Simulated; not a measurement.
# BiC2H6Cl, a composed functional: a self-consistent calculation at fixed positions

Program: an electronic-structure code (development build), plane waves with its own PAW datasets. The system is an isolated atom, molecule or cluster in a periodic box.

## Input

Lengths are in Å, energies in eV and positions fractional. Keys for the starting density, mixing and convergence are left out.

```yaml
crystal:
  lattice:
    - [15.276578, 0.0, 0.0]
    - [0.0, 15.276578, 0.0]
    - [0.0, 0.0, 15.276578]
  atoms:
    - { symbol: Bi, position: [0.5, 0.5, 0.5] }
    - { symbol: C, position: [0.637207436, 0.5, 0.5] }
    - { symbol: H, position: [0.660753285, 0.5, 0.567354039] }
    - { symbol: H, position: [0.660753285, 0.441669691, 0.466322981] }
    - { symbol: H, position: [0.660753285, 0.558330309, 0.466322981] }
    - { symbol: C, position: [0.431396282, 0.618825125, 0.5] }
    - { symbol: H, position: [0.419623357, 0.639216429, 0.567354039] }
    - { symbol: H, position: [0.470138886, 0.668381583, 0.466322981] }
    - { symbol: H, position: [0.369107828, 0.610051275, 0.466322981] }
    - { symbol: Cl, position: [0.419922984, 0.36130254, 0.5] }
kpoints:
  mp_grid: { grid: [1, 1, 1], shift: [0, 0, 0] }
magnetization:
  spin_polarized: false
scf:
  occupations: { method: fermi_dirac, width: 0.0683 }
hamiltonian:
  pseudopotentials: { kind: paw }
  xc:
    exchange: pbe
    correlation: pbe
    exx: { coeff: 0.45, omega: 0.335 }
basis:
  ecutwfc: 420
```

## Result

- Free energy: -14078.9818 eV per cell, -1407.8982 eV per atom (its zero depends on the PAW datasets)
- Valence electrons: 36
- k-points at the start of the run: 1
- Spin: not polarised

Electrons near each atom are the smooth valence density's integral over a sphere (radii in Å: Bi 1.40, C 1.06, H 0.66, Cl 1.28). The spheres may overlap, only waves up to 11 Å⁻¹ are summed, and the values aren't ionic charges.

| Atom | Electrons |
|---|---|
| Bi 1 | 13.16 |
| C 2 | 4.43 |
| H 3 | 0.88 |
| H 4 | 0.87 |
| H 5 | 0.87 |
| C 6 | 4.43 |
| H 7 | 0.88 |
| H 8 | 0.87 |
| H 9 | 0.87 |
| Cl 10 | 6.17 |

Long-wave Fourier components of the smooth valence density, as its integral over the cell times exp(-iG·r), in electrons:

| h k l | d, Å | Re | Im |
|---|---|---|---|
| 0 0 1 | 15.277 | -34.8 | -0.02 |
| 0 1 0 | 15.277 | -30.4 | -0.57 |
| 1 0 0 | 15.277 | -30.8 | -0.98 |
| 0 1 1 | 10.802 | 29.4 | 0.57 |
| 0 1 -1 | 10.802 | 29.4 | 0.59 |
| 1 0 1 | 10.802 | 29.8 | 0.96 |
| 1 0 -1 | 10.802 | 29.7 | 0.96 |
| 1 1 0 | 10.802 | 25.5 | -0.60 |
| 1 -1 0 | 10.802 | 26.5 | -1.36 |
| 1 1 1 | 8.820 | -24.6 | 0.56 |
| 1 1 -1 | 8.820 | -24.7 | 0.49 |
| 1 -1 1 | 8.820 | -25.6 | 1.32 |
| 1 -1 -1 | 8.820 | -25.7 | 1.33 |
| 0 0 2 | 7.638 | 31.4 | 0.10 |

This state isn't known to be the ground state.
